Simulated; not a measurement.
# PdHgCl6V2, PBE with spin-orbit coupling: a self-consistent calculation at fixed positions

Program: an electronic-structure code (development build), plane waves with its own PAW datasets. The cell is a known structure type with other elements put in, at an estimated volume. It was generated, and needn't be a real material.

## Input

Lengths are in Å, energies in eV and positions fractional. Keys for the starting density, mixing and convergence are left out.

```yaml
crystal:
  lattice:
    - [0.0, 6.851933, 0.0]
    - [6.851933, 0.0, 0.0]
    - [3.425967, 3.425967, -5.012643]
  atoms:
    - { symbol: Pd, position: [0.0, 0.0, 0.0] }
    - { symbol: Hg, position: [0.5, 0.5, 0.0] }
    - { symbol: Cl, position: [0.288, 0.288, 0.424] }
    - { symbol: Cl, position: [0.712, 0.712, 0.576] }
    - { symbol: V, position: [0.75, 0.25, 0.5] }
    - { symbol: V, position: [0.25, 0.75, 0.5] }
    - { symbol: Cl, position: [0.218, 0.218, 0.0] }
    - { symbol: Cl, position: [0.218, 0.782, 0.0] }
    - { symbol: Cl, position: [0.782, 0.782, 0.0] }
    - { symbol: Cl, position: [0.782, 0.218, 0.0] }
kpoints:
  mp_grid: { grid: [3, 3, 4], shift: [0.5, 0.5, 0.5] }
magnetization:
  noncollinear: true
  spin_orbit: true
scf:
  occupations: { method: fermi_dirac }
hamiltonian:
  pseudopotentials: { kind: paw_fr }
  xc: pbe
basis:
  ecutwfc: 420
```

## Result

- Free energy: -33122.8441 eV per cell, -3312.2844 eV per atom (its zero depends on the PAW datasets)
- Energy extrapolated to zero smearing: -33122.2594 eV per cell
- Valence electrons: 106
- k-points at the start of the run: 12
- Spin: spinor wavefunctions, with every site's spin moment under 0.01 μB

Electrons near each atom are the smooth valence density's integral over a sphere (radii in Å: Pd 1.40, Hg 1.40, Cl 1.28, V 1.40). The spheres may overlap, only waves up to 11 Å⁻¹ are summed, and the values aren't ionic charges.

| Atom | Electrons |
|---|---|
| Pd 1 | 18.25 |
| Hg 2 | 19.07 |
| Cl 3 | 6.40 |
| Cl 4 | 6.40 |
| V 5 | 11.42 |
| V 6 | 11.42 |
| Cl 7 | 6.41 |
| Cl 8 | 6.41 |
| Cl 9 | 6.41 |
| Cl 10 | 6.41 |

Long-wave Fourier components of the smooth valence density, as its integral over the cell times exp(-iG·r), in electrons:

| h k l | d, Å | Re | Im |
|---|---|---|---|
| 0 1 1 | 5.657 | 0.41 | 0.00 |
| 1 0 1 | 5.657 | 0.41 | 0.00 |
| 0 1 0 | 5.657 | 0.41 | 0.00 |
| 1 0 0 | 5.657 | 0.41 | 0.00 |
| 0 0 1 | 5.013 | 22.6 | 0.00 |
| 1 1 1 | 4.845 | 21.8 | 0.00 |
| 1 -1 0 | 4.845 | 21.8 | 0.00 |
| 1 1 2 | 3.484 | 38.1 | 0.00 |
| 1 -1 1 | 3.484 | 38.1 | 0.00 |
| 1 -1 -1 | 3.484 | 38.1 | 0.00 |
| 1 1 0 | 3.484 | 38.1 | 0.00 |
| 0 2 1 | 3.426 | 37.4 | 0.00 |
| 2 0 1 | 3.426 | 37.4 | 0.00 |
| 0 1 2 | 3.004 | 6.53 | 0.00 |

A later search on this cell and these settings reached a state 446 meV per atom lower, so the state above isn't the ground state.
